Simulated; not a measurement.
# O3TaCr, PBE0: a self-consistent calculation at fixed positions

Program: an electronic-structure code (development build), plane waves with its own PAW datasets. The cell is a known structure type with other elements put in, at an estimated volume. It was generated, and needn't be a real material.

## Input

Lengths are in Å, energies in eV and positions fractional. Keys for the starting density, mixing and convergence are left out.

```yaml
crystal:
  lattice:
    - [3.607888, 0.0, 0.0]
    - [0.0, 3.607888, 0.0]
    - [0.0, 0.0, 3.607888]
  atoms:
    - { symbol: O, position: [0.5, 0.5, 0.0] }
    - { symbol: O, position: [0.0, 0.5, 0.5] }
    - { symbol: O, position: [0.5, 0.0, 0.5] }
    - { symbol: Ta, position: [0.0, 0.0, 0.0] }
    - { symbol: Cr, position: [0.5, 0.5, 0.5] }
kpoints:
  mp_grid: { grid: [3, 3, 3], shift: [0, 0, 0] }
magnetization:
  spin_polarized: false
scf:
  occupations: { method: cold, width: 0.0589 }
hamiltonian:
  pseudopotentials: { kind: paw }
  xc: pbe0
basis:
  ecutwfc: 420
```

## Result

The hybrid ran on the mesh above. Its free energy and density were then corrected to a 5×5×5 mesh, by adding the change that a PBE run showed between the two meshes.

- Free energy: -15004.2617 eV per cell, -3000.8523 eV per atom (its zero depends on the PAW datasets)
- Valence electrons: 45
- k-points at the start of the run: 4
- Spin: not polarised

Electrons near each atom are the smooth valence density's integral over a sphere (radii in Å: O 0.95, Ta 1.40, Cr 1.40). The spheres may overlap, only waves up to 11 Å⁻¹ are summed, and the values aren't ionic charges.

| Atom | Electrons |
|---|---|
| O 1 | 5.86 |
| O 2 | 5.86 |
| O 3 | 5.86 |
| Ta 4 | 10.69 |
| Cr 5 | 16.40 |

Long-wave Fourier components of the smooth valence density, as its integral over the cell times exp(-iG·r), in electrons:

| h k l | d, Å | Re | Im |
|---|---|---|---|
| 0 0 1 | 3.608 | -7.57 | 0.00 |
| 0 1 0 | 3.608 | -7.57 | 0.00 |
| 1 0 0 | 3.608 | -7.57 | 0.00 |
| 0 1 1 | 2.551 | 9.58 | 0.00 |
| 0 1 -1 | 2.551 | 9.58 | 0.00 |
| 1 0 1 | 2.551 | 9.58 | 0.00 |
| 1 0 -1 | 2.551 | 9.58 | 0.00 |
| 1 1 0 | 2.551 | 9.58 | 0.00 |
| 1 -1 0 | 2.551 | 9.58 | 0.00 |
| 1 1 1 | 2.083 | 6.40 | 0.00 |
| 1 1 -1 | 2.083 | 6.40 | 0.00 |
| 1 -1 1 | 2.083 | 6.40 | 0.00 |
| 1 -1 -1 | 2.083 | 6.40 | 0.00 |
| 0 0 2 | 1.804 | 16.5 | 0.00 |

A later search on this cell and these settings reached a state 98 meV per atom lower, so the state above isn't the ground state.
